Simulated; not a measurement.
# TiBr3Cs, r2SCAN +U: a self-consistent calculation at fixed positions

Program: an electronic-structure code (development build), plane waves with its own PAW datasets. The cell is a known structure type with other elements put in, at an estimated volume. It was generated, and needn't be a real material.

## Input

Lengths are in Å, energies in eV and positions fractional. Keys for the starting density, mixing and convergence are left out.

```yaml
crystal:
  lattice:
    - [5.40337753, 0.0, 0.0]
    - [0.0, 5.40337753, 0.0]
    - [0.0, 0.0, 5.40337753]
  atoms:
    - { symbol: Ti, position: [0.0, 0.0, 0.0], spin: 2.0 }
    - { symbol: Br, position: [0.5, 0.0, 0.0] }
    - { symbol: Br, position: [0.0, 0.5, 0.0] }
    - { symbol: Br, position: [0.0, 0.0, 0.5] }
    - { symbol: Cs, position: [0.5, 0.5, 0.5] }
kpoints:
  mp_grid: { grid: [4, 4, 4], shift: [0.5, 0.5, 0.5] }
magnetization:
  spin_polarized: true
scf:
  occupations: { method: fermi_dirac, width: 0.035 }
hamiltonian:
  pseudopotentials: { kind: paw }
  xc: r2scan
  hubbard:
    projectors: all-electron-ortho-atomic
    sites: [{ species: Ti, l: d, u_eff: 6.72 }]
basis:
  ecutwfc: 500
```

## Result

- Free energy: -16575.2217 eV per cell, -3315.0443 eV per atom (its zero depends on the PAW datasets)
- Energy extrapolated to zero smearing: -16575.2217 eV per cell
- Valence electrons: 42
- k-points at the start of the run: 32 (the crystal's symmetry wasn't imposed)
- Spin: collinear
- Total spin moment of the cell: about 2.0 μB

Electrons near each atom are the smooth valence density's integral over a sphere (radii in Å: Ti 1.40, Br 1.40, Cs 1.40). The spheres may overlap, only waves up to 11 Å⁻¹ are summed, and the values aren't ionic charges. The spin moments are the program's own, from other spheres that don't overlap.

| Atom | Electrons | Spin moment, μB |
|---|---|---|
| Ti 1 | 10.54 | 1.68 |
| Br 2 | 6.20 | 0.00 |
| Br 3 | 6.20 | 0.00 |
| Br 4 | 6.20 | 0.00 |
| Cs 5 | 6.68 | 0.00 |

Eigenvalues of the Hubbard occupation matrices (spin up; spin down):

- Ti 1 3d: 0.03 0.09 0.09 0.99 0.99; 0.02 0.02 0.03 0.09 0.09

Long-wave Fourier components of the smooth valence density, as the integral over the cell of the density times exp(-iG·r), in electrons:

| h k l | d, Å | Re | Im |
|---|---|---|---|
| 0 0 1 | 5.403 | 9.08 | 0.00 |
| 0 1 0 | 5.403 | 9.08 | 0.00 |
| 1 0 0 | 5.403 | 9.08 | 0.00 |
| 0 1 1 | 3.821 | 8.63 | 0.00 |
| 0 1 -1 | 3.821 | 8.68 | 0.00 |
| 1 0 1 | 3.821 | 8.63 | 0.00 |
| 1 0 -1 | 3.821 | 8.68 | 0.00 |
| 1 1 0 | 3.821 | 8.68 | 0.00 |
| 1 -1 0 | 3.821 | 8.63 | 0.00 |
| 1 1 1 | 3.120 | -5.10 | 0.00 |
| 1 1 -1 | 3.120 | -5.07 | 0.00 |
| 1 -1 1 | 3.120 | -5.10 | 0.00 |
| 1 -1 -1 | 3.120 | -5.10 | 0.00 |
| 0 0 2 | 2.702 | 16.0 | 0.00 |

This state isn't known to be the ground state.
